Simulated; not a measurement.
# EuMo6S8Se, a composed functional +U: a self-consistent calculation at fixed positions

Program: an electronic-structure code (development build), plane waves with its own PAW datasets. The cell is a crystal's, with a point defect. It was generated, and needn't be a real material.

## Input

Lengths are in Å, energies in eV and positions fractional. Keys for the starting density, mixing and convergence are left out.

```yaml
crystal:
  lattice:
    - [6.831186, 0.090005, 0.155309]
    - [0.332136, 6.683153, 0.02958]
    - [0.258883, 0.118539, 6.940969]
  atoms:
    - { symbol: Eu, position: [0.997357, 0.00569, 0.993131] }
    - { symbol: Mo, position: [0.22376, 0.569146, 0.41949] }
    - { symbol: Mo, position: [0.770667, 0.419098, 0.582669] }
    - { symbol: Mo, position: [0.419356, 0.232562, 0.570224] }
    - { symbol: Mo, position: [0.575231, 0.789553, 0.429451] }
    - { symbol: Mo, position: [0.556527, 0.422932, 0.235646] }
    - { symbol: Mo, position: [0.440582, 0.568673, 0.743344] }
    - { symbol: S, position: [0.128713, 0.377415, 0.735289] }
    - { symbol: S, position: [0.86092, 0.58679, 0.260648] }
    - { symbol: S, position: [0.26415, 0.238017, 0.229979] }
    - { symbol: S, position: [0.759079, 0.764075, 0.747042] }
    - { symbol: S, position: [0.372538, 0.73266, 0.13972] }
    - { symbol: S, position: [0.637476, 0.257619, 0.859519] }
    - { symbol: S, position: [0.744621, 0.132538, 0.39348] }
    - { symbol: S, position: [0.245643, 0.885701, 0.621537] }
    - { symbol: Se, position: [0.827871, 0.470794, 0.973586] }
kpoints:
  mp_grid: { grid: [3, 3, 3], shift: [0.5, 0.0, 0.0] }
magnetization:
  spin_polarized: false
scf:
  occupations: { method: fermi_dirac }
hamiltonian:
  pseudopotentials: { kind: paw }
  xc: { exchange: { rpbe: 0.12, rpw86: 0.88 }, correlation: lyp }
  hubbard:
    projectors: all-electron-ortho-atomic
    sites:
      - { species: Eu, l: f, u_eff: 2.29 }
      - { species: Mo, l: d, u_eff: 2.04 }
basis:
  ecutwfc: 420
```

## Result

- Free energy: -51571.9802 eV per cell, -3223.2488 eV per atom (its zero depends on the PAW datasets)
- Energy extrapolated to zero smearing: -51571.8496 eV per cell
- Valence electrons: 165
- k-points at the start of the run: 14
- Spin: not polarised

Electrons near each atom are the smooth valence density's integral over a sphere (radii in Å: Eu 1.40, Mo 1.40, S 1.32, Se 1.40). The spheres may overlap, only waves up to 11 Å⁻¹ are summed, and the values aren't ionic charges.

| Atom | Electrons |
|---|---|
| Eu 1 | 14.59 |
| Mo 2 | 12.70 |
| Mo 3 | 12.92 |
| Mo 4 | 12.81 |
| Mo 5 | 12.59 |
| Mo 6 | 12.92 |
| Mo 7 | 12.76 |
| S 8 | 5.57 |
| S 9 | 5.70 |
| S 10 | 5.42 |
| S 11 | 5.44 |
| S 12 | 5.50 |
| S 13 | 5.72 |
| S 14 | 5.56 |
| S 15 | 5.43 |
| Se 16 | 15.56 |

Eigenvalues of the Hubbard occupation matrices (for one spin):

- Eu 1 4f: 0.01 0.01 0.02 0.29 1.00 1.00 1.00
- Mo 2 4d: 0.36 0.41 0.58 0.61 0.62
- Mo 3 4d: 0.38 0.43 0.57 0.61 0.65
- Mo 4 4d: 0.37 0.41 0.58 0.60 0.63
- Mo 5 4d: 0.36 0.42 0.55 0.61 0.65
- Mo 6 4d: 0.40 0.43 0.56 0.58 0.65
- Mo 7 4d: 0.33 0.38 0.60 0.62 0.65

Long-wave Fourier components of the smooth valence density, as its integral over the cell times exp(-iG·r), in electrons:

| h k l | d, Å | Re | Im |
|---|---|---|---|
| 0 0 1 | 6.933 | -15.6 | 3.60 |
| 1 0 0 | 6.808 | -19.8 | 13.0 |
| 0 1 0 | 6.677 | -39.7 | -6.22 |
| 1 0 1 | 5.007 | 27.5 | 15.0 |
| 1 1 0 | 4.921 | 20.0 | -12.1 |
| 0 1 1 | 4.857 | 12.4 | -3.87 |
| 0 1 -1 | 4.763 | 4.38 | -1.56 |
| 1 0 -1 | 4.721 | 30.8 | 9.15 |
| 1 -1 0 | 4.627 | 9.39 | -9.69 |
| 1 1 1 | 4.125 | 18.4 | -12.4 |
| 1 1 -1 | 3.909 | 9.08 | -13.6 |
| 1 -1 1 | 3.896 | 12.1 | -9.80 |
| 1 -1 -1 | 3.802 | 6.59 | -10.7 |
| 0 0 2 | 3.466 | 11.5 | 0.94 |

This state isn't known to be the ground state.
